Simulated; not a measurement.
# SbNi2Na3O6, a composed functional +U: a self-consistent calculation at fixed positions

Program: an electronic-structure code (development build), plane waves with its own PAW datasets. The cell is a known structure type with other elements put in, at an estimated volume. It was generated, and needn't be a real material.

## Input

Lengths are in Å, energies in eV and positions fractional. Keys for the starting density, mixing and convergence are left out.

```yaml
crystal:
  lattice:
    - [2.71426948, 4.69716581, 0.0]
    - [2.71426948, -4.69716581, 0.0]
    - [1.81503959, 0.0, -5.47534069]
  atoms:
    - { symbol: Sb, position: [0.0, 0.0, 0.0] }
    - { symbol: Ni, position: [0.6675, 0.3325, 0.0] }
    - { symbol: Ni, position: [0.3325, 0.6675, 0.0] }
    - { symbol: Na, position: [0.5, 0.5, 0.5] }
    - { symbol: Na, position: [0.8315, 0.1685, 0.5] }
    - { symbol: Na, position: [0.1685, 0.8315, 0.5] }
    - { symbol: O, position: [0.6185, 0.9303, 0.2103] }
    - { symbol: O, position: [0.0697, 0.3815, 0.7897] }
    - { symbol: O, position: [0.3815, 0.0697, 0.7897] }
    - { symbol: O, position: [0.9303, 0.6185, 0.2103] }
    - { symbol: O, position: [0.7499, 0.7499, 0.8031] }
    - { symbol: O, position: [0.2501, 0.2501, 0.1969] }
kpoints:
  mp_grid: { grid: [4, 4, 4], shift: [0.5, 0.5, 0.0] }
magnetization:
  spin_polarized: false
scf:
  occupations: { method: methfessel_paxton, width: 0.1652 }
  lower_state_search: "off"
hamiltonian:
  pseudopotentials: { kind: paw }
  xc:
    exchange: { pbe: { weight: 1.0, kappa: 1.057, mu: 0.1456 } }
    correlation: { pbe: { weight: 1.0, beta: 0.0484 } }
  hubbard:
    projectors: all-electron-ortho-atomic
    sites: [{ species: Ni, l: d, u_eff: 1.5 }]
basis:
  ecutwfc: 420
```

## Result

- Free energy: -25872.4837 eV per cell, -2156.0403 eV per atom (its zero depends on the PAW datasets)
- Energy extrapolated to zero smearing: -25872.4751 eV per cell
- Valence electrons: 114
- k-points at the start of the run: 22
- Spin: not polarised

Electrons near each atom are the smooth valence density's integral over a sphere (radii in Å: Sb 1.40, Ni 1.38, Na 1.40, O 0.95). The spheres may overlap, only waves up to 11 Å⁻¹ are summed, and the values aren't ionic charges.

| Atom | Electrons |
|---|---|
| Sb 1 | 13.75 |
| Ni 2 | 17.43 |
| Ni 3 | 17.43 |
| Na 4 | 8.48 |
| Na 5 | 8.45 |
| Na 6 | 8.45 |
| O 7 | 5.63 |
| O 8 | 5.63 |
| O 9 | 5.63 |
| O 10 | 5.63 |
| O 11 | 5.64 |
| O 12 | 5.64 |

Eigenvalues of the Hubbard occupation matrices (for one spin):

- Ni 2 3d: 0.64 0.67 0.99 0.99 0.99
- Ni 3 3d: 0.64 0.67 0.99 0.99 0.99

Long-wave Fourier components of the smooth valence density, as its integral over the cell times exp(-iG·r), in electrons:

| h k l | d, Å | Re | Im |
|---|---|---|---|
| 0 0 1 | 5.475 | 30.0 | 0.00 |
| 1 -1 0 | 4.697 | -2.26 | 0.00 |
| 0 1 0 | 4.518 | -2.55 | 0.00 |
| 1 0 0 | 4.518 | -2.55 | 0.00 |
| 0 1 1 | 4.081 | -2.50 | 0.00 |
| 1 0 1 | 4.081 | -2.50 | 0.00 |
| 1 -1 1 | 3.565 | -3.30 | 0.00 |
| 1 -1 -1 | 3.565 | -3.30 | 0.00 |
| 0 1 -1 | 3.091 | -5.32 | 0.00 |
| 1 0 -1 | 3.091 | -5.32 | 0.00 |
| 0 0 2 | 2.738 | 31.7 | 0.00 |
| 0 1 2 | 2.694 | -6.86 | 0.00 |
| 1 0 2 | 2.694 | -6.86 | 0.00 |
| 1 1 1 | 2.678 | 12.7 | 0.00 |

This state isn't known to be the ground state.
